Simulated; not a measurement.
# RbIO3, r2SCAN with spin-orbit coupling: a self-consistent calculation at fixed positions

Program: an electronic-structure code (development build), plane waves with its own PAW datasets. The cell is strained, with displaced atoms. It was generated, and needn't be a real material.

## Input

Lengths are in Å, energies in eV and positions fractional. Keys for the starting density, mixing and convergence are left out.

```yaml
crystal:
  lattice:
    - [4.401794, -0.004214, 0.078076]
    - [-0.004214, 4.488579, -0.002057]
    - [0.078076, -0.002057, 4.33962]
  atoms:
    - { symbol: Rb, position: [0.003262, 0.012223, 0.994762] }
    - { symbol: I, position: [0.541496, 0.49802, 0.484846] }
    - { symbol: O, position: [0.496864, 0.475413, 0.952121] }
    - { symbol: O, position: [0.012741, 0.483935, 0.470733] }
    - { symbol: O, position: [0.503262, 0.042755, 0.486588] }
kpoints:
  mp_grid: { grid: [4, 4, 4], shift: [0.5, 0.0, 0.0] }
magnetization:
  noncollinear: true
  spin_orbit: true
scf:
  occupations: { method: fermi_dirac }
hamiltonian:
  pseudopotentials: { kind: paw_fr }
  xc: r2scan
basis:
  ecutwfc: 500
```

## Result

- Free energy: -12491.2852 eV per cell, -2498.2570 eV per atom (its zero depends on the PAW datasets)
- Energy extrapolated to zero smearing: -12491.2838 eV per cell
- Valence electrons: 44
- k-points at the start of the run: 32
- Spin: spinor wavefunctions, with every site's spin moment under 0.01 μB

Electrons near each atom are the smooth valence density's integral over a sphere (radii in Å: Rb 1.40, I 1.40, O 0.95). The spheres may overlap, only waves up to 11 Å⁻¹ are summed, and the values aren't ionic charges.

| Atom | Electrons |
|---|---|
| Rb 1 | 7.48 |
| I 2 | 14.96 |
| O 3 | 5.60 |
| O 4 | 5.58 |
| O 5 | 5.57 |

Long-wave Fourier components of the smooth valence density, as the integral over the cell of the density times exp(-iG·r), in electrons:

| h k l | d, Å | Re | Im |
|---|---|---|---|
| 0 1 0 | 4.489 | -12.0 | -3.42 |
| 1 0 0 | 4.400 | -11.4 | 2.67 |
| 0 0 1 | 4.338 | -11.8 | -0.83 |
| 1 0 1 | 3.146 | 10.1 | -3.27 |
| 1 -1 0 | 3.145 | 9.71 | -3.41 |
| 1 1 0 | 3.139 | 9.70 | -0.92 |
| 0 1 -1 | 3.120 | 10.1 | 0.56 |
| 0 1 1 | 3.118 | 10.2 | 0.99 |
| 1 0 -1 | 3.035 | 9.25 | -1.72 |
| 1 -1 1 | 2.578 | 6.53 | 3.79 |
| 1 1 1 | 2.574 | 6.12 | 2.94 |
| 1 -1 -1 | 2.515 | 6.32 | 0.70 |
| 1 1 -1 | 2.514 | 6.59 | -0.10 |
| 0 2 0 | 2.244 | 19.6 | -0.40 |

This state isn't known to be the ground state.
